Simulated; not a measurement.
# Cd3SbSe4, a composed functional: a self-consistent calculation at fixed positions

Program: an electronic-structure code (development build), plane waves with its own PAW datasets. The cell is a known structure type with other elements put in, at an estimated volume, with no exact symmetry. It was generated, and needn't be a real material.

## Input

Lengths are in Å, energies in eV and positions fractional. Keys for the starting density, mixing and convergence are left out.

```yaml
crystal:
  lattice:
    - [0.08507889, 6.14401908, -0.01843912]
    - [6.09269758, 0.08507889, -0.03121854]
    - [3.1199917, 3.13292017, -5.95191199]
  atoms:
    - { symbol: Cd, position: [0.466334, 0.523784, 0.964241] }
    - { symbol: Sb, position: [0.016129, 0.00465, 0.977879] }
    - { symbol: Se, position: [0.664675, 0.659336, 0.230072] }
    - { symbol: Se, position: [0.347874, 0.826036, 0.786583] }
    - { symbol: Se, position: [0.130155, 0.134372, 0.276207] }
    - { symbol: Se, position: [0.883035, 0.3928, 0.790274] }
    - { symbol: Cd, position: [0.701456, 0.274068, 0.486754] }
    - { symbol: Cd, position: [0.224735, 0.699954, 0.533223] }
kpoints:
  mp_grid: { grid: [4, 4, 3], shift: [0.0, 0.5, 0.0] }
magnetization:
  spin_polarized: false
scf:
  occupations: { method: methfessel_paxton, width: 0.0823 }
  lower_state_search: "off"
hamiltonian:
  pseudopotentials: { kind: paw }
  xc: { exchange: { rpw86: 0.62, pbe: 0.38 }, correlation: vwn5 }
basis:
  ecutwfc: 420
```

## Result

- Free energy: -53702.9474 eV per cell, -6712.8684 eV per atom (its zero depends on the PAW datasets)
- Energy extrapolated to zero smearing: -53702.9460 eV per cell
- Valence electrons: 139
- k-points at the start of the run: 24
- Spin: not polarised

Electrons near each atom are the smooth valence density's integral over a sphere (radii in Å: Cd 1.40, Sb 1.40, Se 1.40). The spheres may overlap, only waves up to 11 Å⁻¹ are summed, and the values aren't ionic charges.

| Atom | Electrons |
|---|---|
| Cd 1 | 19.20 |
| Sb 2 | 13.26 |
| Se 3 | 15.25 |
| Se 4 | 15.68 |
| Se 5 | 15.06 |
| Se 6 | 15.34 |
| Cd 7 | 18.75 |
| Cd 8 | 18.89 |

Long-wave Fourier components of the smooth valence density, as its integral over the cell times exp(-iG·r), in electrons:

| h k l | d, Å | Re | Im |
|---|---|---|---|
| 0 0 1 | 5.927 | 1.08 | 7.35 |
| 1 0 1 | 5.467 | 6.17 | -2.86 |
| 1 0 0 | 5.440 | -2.36 | -5.72 |
| 0 1 1 | 5.440 | -8.16 | -2.12 |
| 0 1 0 | 5.395 | -15.6 | 6.53 |
| 1 1 1 | 4.386 | -5.02 | 2.27 |
| 1 -1 0 | 4.266 | -4.01 | 1.17 |
| 1 1 2 | 3.545 | 66.4 | 58.4 |
| 1 1 0 | 3.506 | 49.3 | -36.7 |
| 1 -1 -1 | 3.467 | 47.3 | 52.8 |
| 1 -1 1 | 3.457 | 41.1 | -35.5 |
| 1 0 2 | 3.332 | -9.70 | -2.93 |
| 0 1 2 | 3.330 | 3.35 | -4.11 |
| 1 0 -1 | 3.314 | -11.6 | -0.18 |

This state isn't known to be the ground state.
